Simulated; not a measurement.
# SrF2H, r2SCAN: a self-consistent calculation at fixed positions

Program: an electronic-structure code (development build), plane waves with its own PAW datasets. The cell is a known structure type with other elements put in, then strained and with its atoms displaced. It was generated, and needn't be a real material.

## Input

Lengths are in Å, energies in eV and positions fractional. Keys for the starting density, mixing and convergence are left out.

```yaml
crystal:
  lattice:
    - [2.013576, 3.459247, 0.005934]
    - [-1.966353, 3.431983, -0.007779]
    - [-1.964804, 1.13356, 5.107401]
  atoms:
    - { symbol: Sr, position: [0.513717, 0.010189, 0.513257] }
    - { symbol: F, position: [0.061658, 0.870045, 0.22133] }
    - { symbol: F, position: [0.9321, 0.115968, 0.760332] }
    - { symbol: H, position: [0.965733, 0.042727, 0.965344] }
kpoints:
  mp_grid: { grid: [5, 6, 4], shift: [0.0, 0.0, 0.0] }
magnetization:
  spin_polarized: false
scf:
  occupations: { method: fermi_dirac, width: 0.0308 }
  lower_state_search: "off"
hamiltonian:
  pseudopotentials: { kind: paw }
  xc: r2scan
basis:
  ecutwfc: 500
```

## Result

- Free energy: -5193.1295 eV per cell, -1298.2824 eV per atom (its zero depends on the PAW datasets)
- Energy extrapolated to zero smearing: -5193.1246 eV per cell
- Valence electrons: 25
- k-points at the start of the run: 62
- Spin: not polarised

Electrons near each atom are the smooth valence density's integral over a sphere (radii in Å: Sr 1.40, F 0.96, H 0.66). The spheres may overlap, only waves up to 11 Å⁻¹ are summed, and the values aren't ionic charges.

| Atom | Electrons |
|---|---|
| Sr 1 | 7.98 |
| F 2 | 6.73 |
| F 3 | 6.82 |
| H 4 | 0.84 |

Long-wave Fourier components of the smooth valence density, as its integral over the cell times exp(-iG·r), in electrons:

| h k l | d, Å | Re | Im |
|---|---|---|---|
| 0 0 1 | 5.114 | -4.77 | 0.81 |
| 1 0 0 | 3.386 | 5.92 | 0.70 |
| 1 1 0 | 3.362 | 6.14 | 1.52 |
| 0 1 1 | 3.339 | 4.38 | 1.57 |
| 1 0 -1 | 3.152 | 11.0 | -0.19 |
| 1 1 1 | 3.142 | 10.4 | -0.46 |
| 0 1 0 | 3.135 | 13.3 | -0.04 |
| 1 0 1 | 2.579 | 1.32 | -0.72 |
| 1 1 -1 | 2.564 | 1.76 | -0.37 |
| 0 0 2 | 2.557 | -5.59 | -1.62 |
| 0 1 2 | 2.547 | -1.15 | -1.61 |
| 0 1 -1 | 2.293 | -8.44 | -0.13 |
| 1 0 -2 | 2.291 | -10.1 | 0.35 |
| 1 1 2 | 2.291 | -10.1 | -0.23 |

This state isn't known to be the ground state.
